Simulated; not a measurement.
# Ti2O6Th, LDA +U: a self-consistent calculation at fixed positions

Program: an electronic-structure code (development build), plane waves with its own PAW datasets. The cell is strained, with displaced atoms. It was generated, and needn't be a real material.

## Input

Lengths are in Å, energies in eV and positions fractional. Keys for the starting density, mixing and convergence are left out.

```yaml
crystal:
  lattice:
    - [0.01257, 3.97502, 0.006945]
    - [4.765398, -1.971367, 0.132157]
    - [-1.637973, 1.97133, -6.042174]
  atoms:
    - { symbol: Ti, position: [0.804583, 0.24298, 0.61279] }
    - { symbol: Ti, position: [0.1672, 0.749194, 0.397062] }
    - { symbol: O, position: [0.285832, 0.176435, 0.596133] }
    - { symbol: O, position: [0.712854, 0.85527, 0.424366] }
    - { symbol: Th, position: [0.015107, 0.007982, 0.008961] }
    - { symbol: O, position: [0.995145, 0.639888, 0.688362] }
    - { symbol: O, position: [0.038005, 0.369242, 0.321306] }
    - { symbol: O, position: [0.689994, 0.208772, 0.900591] }
    - { symbol: O, position: [0.362361, 0.802486, 0.116313] }
kpoints:
  mp_grid: { grid: [5, 4, 3], shift: [0.0, 0.5, 0.5] }
magnetization:
  spin_polarized: true
scf:
  occupations: { method: fermi_dirac }
hamiltonian:
  pseudopotentials: { kind: paw }
  xc: lda
  hubbard:
    projectors: all-electron-ortho-atomic
    sites: [{ species: Ti, l: d, u: 2.38, j: 0.92 }]
    double_counting: amf
basis:
  ecutwfc: 420
```

## Result

- Free energy: -21119.5137 eV per cell, -2346.6126 eV per atom (its zero depends on the PAW datasets)
- Energy extrapolated to zero smearing: -21119.5137 eV per cell
- Valence electrons: 72
- k-points at the start of the run: 30
- Spin: collinear, with every site's spin moment under 0.01 μB

Electrons near each atom are the smooth valence density's integral over a sphere (radii in Å: Ti 1.40, O 0.95, Th 1.40). The spheres may overlap, only waves up to 11 Å⁻¹ are summed, and the values aren't ionic charges.

| Atom | Electrons |
|---|---|
| Ti 1 | 12.31 |
| Ti 2 | 12.30 |
| O 3 | 5.69 |
| O 4 | 5.73 |
| Th 5 | 8.67 |
| O 6 | 5.79 |
| O 7 | 5.84 |
| O 8 | 5.71 |
| O 9 | 5.71 |

Long-wave Fourier components of the smooth valence density, as its integral over the cell times exp(-iG·r), in electrons:

| h k l | d, Å | Re | Im |
|---|---|---|---|
| 0 0 1 | 5.997 | -12.6 | 0.34 |
| 0 1 0 | 4.569 | 9.05 | -0.82 |
| 0 1 -1 | 4.281 | -8.14 | -0.29 |
| 1 0 0 | 3.616 | 14.5 | -0.11 |
| 1 -1 1 | 3.595 | 13.6 | -0.32 |
| 1 0 1 | 3.384 | -16.4 | 0.73 |
| 1 -1 0 | 3.377 | -17.1 | 1.20 |
| 0 1 1 | 3.213 | 17.2 | -0.97 |
| 0 0 2 | 2.998 | 6.93 | -1.02 |
| 0 1 -2 | 2.925 | 17.5 | 1.08 |
| 1 0 -1 | 2.872 | 3.04 | 0.13 |
| 1 -1 2 | 2.855 | 2.29 | -0.27 |
| 1 -1 -1 | 2.552 | -4.31 | 0.64 |
| 1 0 2 | 2.550 | -4.53 | 3.51 |

This state isn't known to be the ground state.
